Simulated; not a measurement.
# Zn5Ga, r2SCAN: a self-consistent calculation at fixed positions

Program: an electronic-structure code (development build), plane waves with its own PAW datasets. The cell is a known structure type with other elements put in, then strained and with its atoms displaced. It was generated, and needn't be a real material.

## Input

Lengths are in Å, energies in eV and positions fractional. Keys for the starting density, mixing and convergence are left out.

```yaml
crystal:
  lattice:
    - [2.578303, 4.4807, -0.010038]
    - [-2.598365, 4.492283, -0.011368]
    - [0.001113, -0.010341, 4.334834]
  atoms:
    - { symbol: Zn, position: [0.341758, 0.325395, 0.004409] }
    - { symbol: Zn, position: [0.671623, 0.662265, 0.004161] }
    - { symbol: Zn, position: [0.504161, 0.500006, 0.514496] }
    - { symbol: Zn, position: [0.500225, 0.997219, 0.503403] }
    - { symbol: Zn, position: [0.994896, 0.49631, 0.493103] }
    - { symbol: Ga, position: [0.999473, 0.999911, 0.990436] }
kpoints:
  mp_grid: { grid: [4, 4, 4], shift: [0.0, 0.5, 0.5] }
magnetization:
  spin_polarized: false
scf:
  occupations: { method: fermi_dirac }
  lower_state_search: "off"
hamiltonian:
  pseudopotentials: { kind: paw }
  xc: r2scan
basis:
  ecutwfc: 500
```

## Result

- Free energy: -20417.8507 eV per cell, -3402.9751 eV per atom (its zero depends on the PAW datasets)
- Energy extrapolated to zero smearing: -20417.8211 eV per cell
- Valence electrons: 73
- k-points at the start of the run: 32
- Spin: not polarised

Electrons near each atom are the smooth valence density's integral over a sphere (radii in Å: Zn 1.40, Ga 1.40). The spheres may overlap, only waves up to 11 Å⁻¹ are summed, and the values aren't ionic charges.

| Atom | Electrons |
|---|---|
| Zn 1 | 11.31 |
| Zn 2 | 11.34 |
| Zn 3 | 11.37 |
| Zn 4 | 11.36 |
| Zn 5 | 11.36 |
| Ga 6 | 11.67 |

Long-wave Fourier components of the smooth valence density, as its integral over the cell times exp(-iG·r), in electrons:

| h k l | d, Å | Re | Im |
|---|---|---|---|
| 0 1 0 | 4.493 | -9.07 | -0.43 |
| 1 1 0 | 4.486 | -9.27 | -0.91 |
| 1 0 0 | 4.475 | -9.45 | 1.07 |
| 0 0 1 | 4.335 | 0.80 | 0.79 |
| 1 1 -1 | 3.125 | 9.24 | -0.85 |
| 0 1 -1 | 3.124 | 9.41 | -0.83 |
| 1 0 -1 | 3.117 | 9.06 | 0.44 |
| 0 1 1 | 3.115 | 9.33 | 0.28 |
| 1 0 1 | 3.111 | 9.03 | -0.67 |
| 1 1 1 | 3.110 | 9.25 | 2.67 |
| 1 2 0 | 2.595 | 16.1 | 1.14 |
| 1 -1 0 | 2.588 | 16.0 | -1.36 |
| 2 1 0 | 2.585 | 16.1 | -0.80 |
| 0 2 0 | 2.246 | 21.3 | 0.01 |

This state isn't known to be the ground state.
